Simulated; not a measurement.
# O7Zn2P2, r2SCAN: a self-consistent calculation at fixed positions

Program: an electronic-structure code (development build), plane waves with its own PAW datasets. The cell is a known structure type with other elements put in, then strained and with its atoms displaced. It was generated, and needn't be a real material.

## Input

Lengths are in Å, energies in eV and positions fractional. Keys for the starting density, mixing and convergence are left out.

```yaml
crystal:
  lattice:
    - [3.26404, 4.205363, -0.03666]
    - [3.293155, -4.228185, 0.03002]
    - [1.113015, 0.031371, -4.463032]
  atoms:
    - { symbol: O, position: [0.992061, 0.001803, 0.992916] }
    - { symbol: O, position: [0.385218, 0.080572, 0.27843] }
    - { symbol: O, position: [0.923258, 0.617116, 0.704449] }
    - { symbol: O, position: [0.615363, 0.914681, 0.710113] }
    - { symbol: O, position: [0.073953, 0.385564, 0.287578] }
    - { symbol: Zn, position: [0.307266, 0.715807, 0.484791] }
    - { symbol: Zn, position: [0.695941, 0.30717, 0.511826] }
    - { symbol: P, position: [0.210987, 0.205948, 0.094515] }
    - { symbol: P, position: [0.785452, 0.779324, 0.886663] }
    - { symbol: O, position: [0.393988, 0.410912, 0.764263] }
    - { symbol: O, position: [0.581828, 0.580809, 0.23477] }
kpoints:
  mp_grid: { grid: [4, 4, 4], shift: [0.0, 0.5, 0.0] }
magnetization:
  spin_polarized: false
scf:
  occupations: { method: fermi_dirac }
  lower_state_search: "off"
hamiltonian:
  pseudopotentials: { kind: paw }
  xc: r2scan
basis:
  ecutwfc: 500
```

## Result

- Free energy: -12153.0518 eV per cell, -1104.8229 eV per atom (its zero depends on the PAW datasets)
- Energy extrapolated to zero smearing: -12153.0518 eV per cell
- Valence electrons: 76
- k-points at the start of the run: 32
- Spin: not polarised

Electrons near each atom are the smooth valence density's integral over a sphere (radii in Å: O 0.95, Zn 1.40, P 1.39). The spheres may overlap, only waves up to 11 Å⁻¹ are summed, and the values aren't ionic charges.

| Atom | Electrons |
|---|---|
| O 1 | 6.06 |
| O 2 | 5.90 |
| O 3 | 5.94 |
| O 4 | 5.90 |
| O 5 | 5.84 |
| Zn 6 | 11.48 |
| Zn 7 | 11.40 |
| P 8 | 8.20 |
| P 9 | 8.37 |
| O 10 | 5.77 |
| O 11 | 5.73 |

Long-wave Fourier components of the smooth valence density, as its integral over the cell times exp(-iG·r), in electrons:

| h k l | d, Å | Re | Im |
|---|---|---|---|
| 0 1 0 | 5.104 | -7.19 | 0.36 |
| 1 0 0 | 5.052 | -7.78 | -0.23 |
| 0 0 1 | 4.462 | -14.0 | 0.10 |
| 1 -1 0 | 4.216 | -1.85 | -0.25 |
| 1 0 1 | 3.741 | 1.13 | 0.32 |
| 0 1 1 | 3.718 | 2.89 | -0.70 |
| 1 1 0 | 3.180 | 4.53 | -1.13 |
| 1 -1 1 | 3.089 | 22.9 | 1.87 |
| 0 1 -1 | 3.087 | 15.3 | -1.00 |
| 1 0 -1 | 3.052 | 17.4 | -0.97 |
| 1 -1 -1 | 3.041 | 22.4 | 0.13 |
| 1 1 1 | 2.951 | -22.4 | 0.44 |
| 1 -2 0 | 2.581 | 8.26 | 1.64 |
| 2 -1 0 | 2.561 | 8.65 | 0.38 |

This state isn't known to be the ground state.
